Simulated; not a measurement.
# Cu3BeSe4, r2SCAN: a self-consistent calculation at fixed positions

Program: an electronic-structure code (development build), plane waves with its own PAW datasets. The cell is a known structure type with other elements put in, at an estimated volume. It was generated, and needn't be a real material.

## Input

Lengths are in Å, energies in eV and positions fractional. Keys for the starting density, mixing and convergence are left out.

```yaml
crystal:
  lattice:
    - [5.477383, 0.0, 0.0]
    - [0.0, 5.477383, 0.0]
    - [0.0, 0.0, 5.477383]
  atoms:
    - { symbol: Cu, position: [0.0, 0.5, 0.5] }
    - { symbol: Cu, position: [0.5, 0.0, 0.5] }
    - { symbol: Cu, position: [0.5, 0.5, 0.0] }
    - { symbol: Be, position: [0.5, 0.5, 0.5] }
    - { symbol: Se, position: [0.2554, 0.2554, 0.2554] }
    - { symbol: Se, position: [0.2554, 0.7446, 0.7446] }
    - { symbol: Se, position: [0.7446, 0.7446, 0.2554] }
    - { symbol: Se, position: [0.7446, 0.2554, 0.7446] }
kpoints:
  mp_grid: { grid: [4, 4, 4], shift: [0.5, 0.5, 0.5] }
magnetization:
  spin_polarized: false
scf:
  occupations: { method: gaussian, width: 0.1171 }
  lower_state_search: "off"
hamiltonian:
  pseudopotentials: { kind: paw }
  xc: r2scan
basis:
  ecutwfc: 500
```

## Result

- Free energy: -41901.6514 eV per cell, -5237.7064 eV per atom (its zero depends on the PAW datasets)
- Energy extrapolated to zero smearing: -41901.6272 eV per cell
- Valence electrons: 123
- k-points at the start of the run: 4
- Spin: not polarised

Electrons near each atom are the smooth valence density's integral over a sphere (radii in Å: Cu 1.40, Be 1.31, Se 1.40). The spheres may overlap, only waves up to 11 Å⁻¹ are summed, and the values aren't ionic charges.

| Atom | Electrons |
|---|---|
| Cu 1 | 18.80 |
| Cu 2 | 18.80 |
| Cu 3 | 18.80 |
| Be 4 | 1.93 |
| Se 5 | 15.16 |
| Se 6 | 15.16 |
| Se 7 | 15.16 |
| Se 8 | 15.16 |

Long-wave Fourier components of the smooth valence density, as its integral over the cell times exp(-iG·r), in electrons:

| h k l | d, Å | Re | Im |
|---|---|---|---|
| 0 0 1 | 5.477 | -20.5 | 0.00 |
| 0 1 0 | 5.477 | -20.5 | 0.00 |
| 1 0 0 | 5.477 | -20.5 | 0.00 |
| 0 1 1 | 3.873 | -15.0 | 0.00 |
| 0 1 -1 | 3.873 | -15.0 | 0.00 |
| 1 0 1 | 3.873 | -15.0 | 0.00 |
| 1 0 -1 | 3.873 | -15.0 | 0.00 |
| 1 1 0 | 3.873 | -15.0 | 0.00 |
| 1 -1 0 | 3.873 | -15.0 | 0.00 |
| 1 1 1 | 3.162 | 44.0 | 44.8 |
| 1 1 -1 | 3.162 | 44.0 | -44.8 |
| 1 -1 1 | 3.162 | 44.0 | -44.8 |
| 1 -1 -1 | 3.162 | 44.0 | 44.8 |
| 0 0 2 | 2.739 | 1.38 | 0.00 |

This state isn't known to be the ground state.
